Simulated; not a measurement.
# NiSbDy, a composed functional: a self-consistent calculation at fixed positions

Program: an electronic-structure code (development build), plane waves with its own PAW datasets. The cell matches entry 1524279 of the Crystallography Open Database, at 0.999 times its volume per atom.

## Input

Lengths are in Å, energies in eV and positions fractional. Keys for the starting density, mixing and convergence are left out.

```yaml
crystal:
  lattice:
    - [0.0, 3.15263669, 3.15263669]
    - [3.15263669, 0.0, 3.15263669]
    - [3.15263669, 3.15263669, 0.0]
  atoms:
    - { symbol: Ni, position: [0.25, 0.25, 0.25] }
    - { symbol: Sb, position: [0.0, 0.0, 0.0] }
    - { symbol: Dy, position: [0.5, 0.5, 0.5] }
kpoints:
  mp_grid: { grid: [5, 5, 5], shift: [0.0, 0.0, 0.0] }
magnetization:
  spin_polarized: false
scf:
  occupations: { method: fermi_dirac, width: 0.0146 }
  lower_state_search: standard
hamiltonian:
  pseudopotentials: { kind: paw }
  xc: { exchange: r2scan, correlation: pbe }
basis:
  ecutwfc: 500
```

## Result

- Free energy: -22957.7642 eV per cell, -7652.5881 eV per atom (its zero depends on the PAW datasets)
- Energy extrapolated to zero smearing: -22957.7526 eV per cell
- Valence electrons: 53
- k-points at the start of the run: 63 (the crystal's symmetry wasn't imposed)
- Spin: not polarised

Electrons near each atom are the smooth valence density's integral over a sphere (radii in Å: Ni 1.38, Sb 1.40, Dy 1.40). The spheres may overlap, only waves up to 11 Å⁻¹ are summed, and the values aren't ionic charges.

| Atom | Electrons |
|---|---|
| Ni 1 | 17.81 |
| Sb 2 | 13.31 |
| Dy 3 | 17.95 |

Long-wave Fourier components of the smooth valence density, as its integral over the cell times exp(-iG·r), in electrons:

| h k l | d, Å | Re | Im |
|---|---|---|---|
| 0 0 1 | 3.640 | -3.94 | -14.9 |
| 0 1 0 | 3.640 | -3.94 | -14.9 |
| 1 0 0 | 3.640 | -3.94 | -14.9 |
| 1 1 1 | 3.640 | -3.94 | 14.9 |
| 0 1 1 | 3.153 | 8.29 | 0.00 |
| 1 0 1 | 3.153 | 8.29 | 0.00 |
| 1 1 0 | 3.153 | 8.29 | 0.00 |
| 0 1 -1 | 2.229 | 27.7 | 0.00 |
| 1 0 -1 | 2.229 | 27.7 | 0.00 |
| 1 1 2 | 2.229 | 27.7 | 0.00 |
| 1 2 1 | 2.229 | 27.7 | 0.00 |
| 1 -1 0 | 2.229 | 27.7 | 0.00 |
| 2 1 1 | 2.229 | 27.7 | 0.00 |
| 1 1 -1 | 1.901 | -2.60 | -9.98 |

This state isn't known to be the ground state.
